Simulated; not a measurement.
# Tm2Ce2S6, r2SCAN: a self-consistent calculation at fixed positions

Program: an electronic-structure code (development build), plane waves with its own PAW datasets. The cell is a known structure type with other elements put in, at an estimated volume. It was generated, and needn't be a real material.

## Input

Lengths are in Å, energies in eV and positions fractional. Keys for the starting density, mixing and convergence are left out.

```yaml
crystal:
  lattice:
    - [3.88468208, 0.0, 0.0]
    - [1.94234054, -6.30727387, 0.0]
    - [0.0, 0.0, -9.54418638]
  atoms:
    - { symbol: Tm, position: [0.0, 0.0, 0.0] }
    - { symbol: Tm, position: [0.0, 0.0, 0.5] }
    - { symbol: Ce, position: [0.74821, 0.50358, 0.75] }
    - { symbol: Ce, position: [0.25179, 0.49642, 0.25] }
    - { symbol: S, position: [0.08601, 0.82798, 0.75] }
    - { symbol: S, position: [0.91399, 0.17202, 0.25] }
    - { symbol: S, position: [0.35619, 0.28762, 0.93755] }
    - { symbol: S, position: [0.64381, 0.71238, 0.43755] }
    - { symbol: S, position: [0.64381, 0.71238, 0.06245] }
    - { symbol: S, position: [0.35619, 0.28762, 0.56245] }
kpoints:
  mp_grid: { grid: [5, 3, 2], shift: [0.5, 0.5, 0.5] }
magnetization:
  spin_polarized: false
scf:
  occupations: { method: fermi_dirac, width: 0.0799 }
  lower_state_search: standard
hamiltonian:
  pseudopotentials: { kind: paw }
  xc: r2scan
basis:
  ecutwfc: 500
```

## Result

- Free energy: -44480.4981 eV per cell, -4448.0498 eV per atom (its zero depends on the PAW datasets)
- Energy extrapolated to zero smearing: -44480.1454 eV per cell
- Valence electrons: 106
- k-points at the start of the run: 8
- Spin: not polarised

Electrons near each atom are the smooth valence density's integral over a sphere (radii in Å: Tm 1.40, Ce 1.40, S 1.32). The spheres may overlap, only waves up to 11 Å⁻¹ are summed, and the values aren't ionic charges.

| Atom | Electrons |
|---|---|
| Tm 1 | 20.92 |
| Tm 2 | 20.92 |
| Ce 3 | 9.16 |
| Ce 4 | 9.16 |
| S 5 | 5.48 |
| S 6 | 5.48 |
| S 7 | 5.38 |
| S 8 | 5.38 |
| S 9 | 5.38 |
| S 10 | 5.38 |

Long-wave Fourier components of the smooth valence density, as the integral over the cell of the density times exp(-iG·r), in electrons:

| h k l | d, Å | Re | Im |
|---|---|---|---|
| 0 1 0 | 6.307 | 22.7 | 0.00 |
| 0 1 1 | 5.262 | -1.72 | 0.00 |
| 0 1 -1 | 5.262 | 1.72 | 0.00 |
| 0 0 2 | 4.772 | 26.5 | 0.00 |
| 0 1 2 | 3.806 | 41.9 | 0.00 |
| 0 1 -2 | 3.806 | 41.9 | 0.00 |
| 1 0 0 | 3.713 | 32.0 | 0.00 |
| 1 1 0 | 3.713 | 32.0 | 0.00 |
| 1 0 1 | 3.460 | -3.61 | 0.00 |
| 1 0 -1 | 3.460 | 3.61 | 0.00 |
| 1 1 1 | 3.460 | 3.61 | 0.00 |
| 1 1 -1 | 3.460 | -3.61 | 0.00 |
| 0 2 0 | 3.154 | 28.5 | 0.00 |
| 0 2 1 | 2.994 | -5.86 | 0.00 |

This state isn't known to be the ground state. Spin polarisation was switched off, and a magnetic state may lie much lower.
